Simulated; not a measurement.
# Os2P4, PBE: a self-consistent calculation at fixed positions

Program: an electronic-structure code (development build), plane waves with its own PAW datasets. The cell matches entry 9009916 of the Crystallography Open Database, at 0.993 times its volume per atom.

## Input

Lengths are in Å, energies in eV and positions fractional. Keys for the starting density, mixing and convergence are left out.

```yaml
crystal:
  lattice:
    - [5.08919981, 0.0, 0.0]
    - [0.0, 5.88831552, 0.0]
    - [0.0, 0.0, 2.91143492]
  atoms:
    - { symbol: Os, position: [0.0, 0.0, 0.0] }
    - { symbol: Os, position: [0.5, 0.5, 0.5] }
    - { symbol: P, position: [0.1634, 0.3723, 0.0] }
    - { symbol: P, position: [0.8366, 0.6277, 0.0] }
    - { symbol: P, position: [0.6634, 0.1277, 0.5] }
    - { symbol: P, position: [0.3366, 0.8723, 0.5] }
kpoints:
  mp_grid: { grid: [4, 3, 6], shift: [0.5, 0.0, 0.5] }
magnetization:
  spin_polarized: false
scf:
  occupations: { method: fermi_dirac, width: 0.015 }
  lower_state_search: "off"
hamiltonian:
  pseudopotentials: { kind: paw }
  xc: pbe
basis:
  ecutwfc: 420
```

## Result

- Free energy: -25794.9948 eV per cell, -4299.1658 eV per atom (its zero depends on the PAW datasets)
- Energy extrapolated to zero smearing: -25794.9948 eV per cell
- Valence electrons: 52
- k-points at the start of the run: 12
- Spin: not polarised

Electrons near each atom are the smooth valence density's integral over a sphere (radii in Å: Os 1.40, P 1.39). The spheres may overlap, only waves up to 11 Å⁻¹ are summed, and the values aren't ionic charges.

| Atom | Electrons |
|---|---|
| Os 1 | 15.38 |
| Os 2 | 15.38 |
| P 3 | 5.09 |
| P 4 | 5.09 |
| P 5 | 5.09 |
| P 6 | 5.09 |

Long-wave Fourier components of the smooth valence density, as its integral over the cell times exp(-iG·r), in electrons:

| h k l | d, Å | Re | Im |
|---|---|---|---|
| 1 1 0 | 3.850 | 18.6 | 0.00 |
| 1 -1 0 | 3.850 | 18.6 | 0.00 |
| 0 2 0 | 2.944 | 17.4 | 0.00 |
| 0 1 1 | 2.610 | 12.1 | 0.00 |
| 0 1 -1 | 2.610 | 12.1 | 0.00 |
| 1 2 0 | 2.548 | 3.69 | 0.00 |
| 1 -2 0 | 2.548 | -3.69 | 0.00 |
| 2 0 0 | 2.545 | 12.8 | 0.00 |
| 1 0 1 | 2.527 | 17.4 | 0.00 |
| 1 0 -1 | 2.527 | 17.4 | 0.00 |
| 2 1 0 | 2.336 | -2.12 | 0.00 |
| 2 -1 0 | 2.336 | 2.12 | 0.00 |
| 1 1 1 | 2.322 | -1.97 | 0.00 |
| 1 1 -1 | 2.322 | -1.97 | 0.00 |

This state isn't known to be the ground state.
